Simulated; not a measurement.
# Pb2Pd2K2O6, a composed functional: a self-consistent calculation at fixed positions

Program: an electronic-structure code (development build), plane waves with its own PAW datasets. The cell is a known structure type with other elements put in, then strained and with its atoms displaced. It was generated, and needn't be a real material.

## Input

Lengths are in Å, energies in eV and positions fractional. Keys for the starting density, mixing and convergence are left out.

```yaml
crystal:
  lattice:
    - [0.002147, 4.007371, 0.003879]
    - [6.738902, -2.000069, -5.1e-05]
    - [2.013378, -0.005897, -7.226823]
  atoms:
    - { symbol: Pb, position: [0.647615, 0.293625, 0.918399] }
    - { symbol: Pb, position: [0.349406, 0.689014, 0.085452] }
    - { symbol: Pd, position: [0.002173, 0.015045, 0.221227] }
    - { symbol: Pd, position: [0.989617, 0.984109, 0.772183] }
    - { symbol: K, position: [0.355582, 0.717745, 0.562663] }
    - { symbol: K, position: [0.628031, 0.28608, 0.430555] }
    - { symbol: O, position: [0.864311, 0.680132, 0.860101] }
    - { symbol: O, position: [0.173663, 0.328366, 0.135943] }
    - { symbol: O, position: [0.513109, 0.996063, 0.799307] }
    - { symbol: O, position: [0.500618, 0.000398, 0.207389] }
    - { symbol: O, position: [0.165045, 0.303678, 0.713744] }
    - { symbol: O, position: [0.840021, 0.694889, 0.285725] }
kpoints:
  mp_grid: { grid: [5, 3, 3], shift: [0.5, 0.5, 0.0] }
magnetization:
  spin_polarized: false
scf:
  occupations: { method: gaussian, width: 0.0118 }
  lower_state_search: "off"
hamiltonian:
  pseudopotentials: { kind: paw }
  xc: { exchange: { pbe: 0.5, rpw86: 0.5 }, correlation: lyp }
basis:
  ecutwfc: 420
```

## Result

- Free energy: -44369.9555 eV per cell, -3697.4963 eV per atom (its zero depends on the PAW datasets)
- Energy extrapolated to zero smearing: -44369.9552 eV per cell
- Valence electrons: 118
- k-points at the start of the run: 23
- Spin: not polarised

Electrons near each atom are the smooth valence density's integral over a sphere (radii in Å: Pb 1.40, Pd 1.40, K 1.40, O 0.95). The spheres may overlap, only waves up to 11 Å⁻¹ are summed, and the values aren't ionic charges.

| Atom | Electrons |
|---|---|
| Pb 1 | 11.85 |
| Pb 2 | 11.84 |
| Pd 3 | 17.52 |
| Pd 4 | 17.58 |
| K 5 | 7.87 |
| K 6 | 7.87 |
| O 7 | 5.57 |
| O 8 | 5.58 |
| O 9 | 5.66 |
| O 10 | 5.65 |
| O 11 | 5.54 |
| O 12 | 5.54 |

Long-wave Fourier components of the smooth valence density, as its integral over the cell times exp(-iG·r), in electrons:

| h k l | d, Å | Re | Im |
|---|---|---|---|
| 0 0 1 | 7.227 | 20.1 | -0.43 |
| 0 1 0 | 6.493 | 23.6 | -0.05 |
| 0 1 1 | 5.640 | 6.71 | 0.38 |
| 0 1 -1 | 4.292 | -1.69 | -1.44 |
| 1 0 0 | 3.831 | 9.14 | -0.15 |
| 1 -1 0 | 3.828 | 10.5 | 0.60 |
| 0 0 2 | 3.614 | -26.8 | -0.63 |
| 0 1 2 | 3.593 | -24.4 | -0.30 |
| 1 -1 -1 | 3.502 | -2.58 | 1.26 |
| 1 0 1 | 3.498 | -0.96 | 1.33 |
| 0 2 1 | 3.312 | -5.63 | -1.72 |
| 1 0 -1 | 3.281 | 4.28 | -0.95 |
| 1 -1 1 | 3.275 | 3.88 | 0.16 |
| 0 2 0 | 3.247 | -2.04 | -0.56 |

This state isn't known to be the ground state.
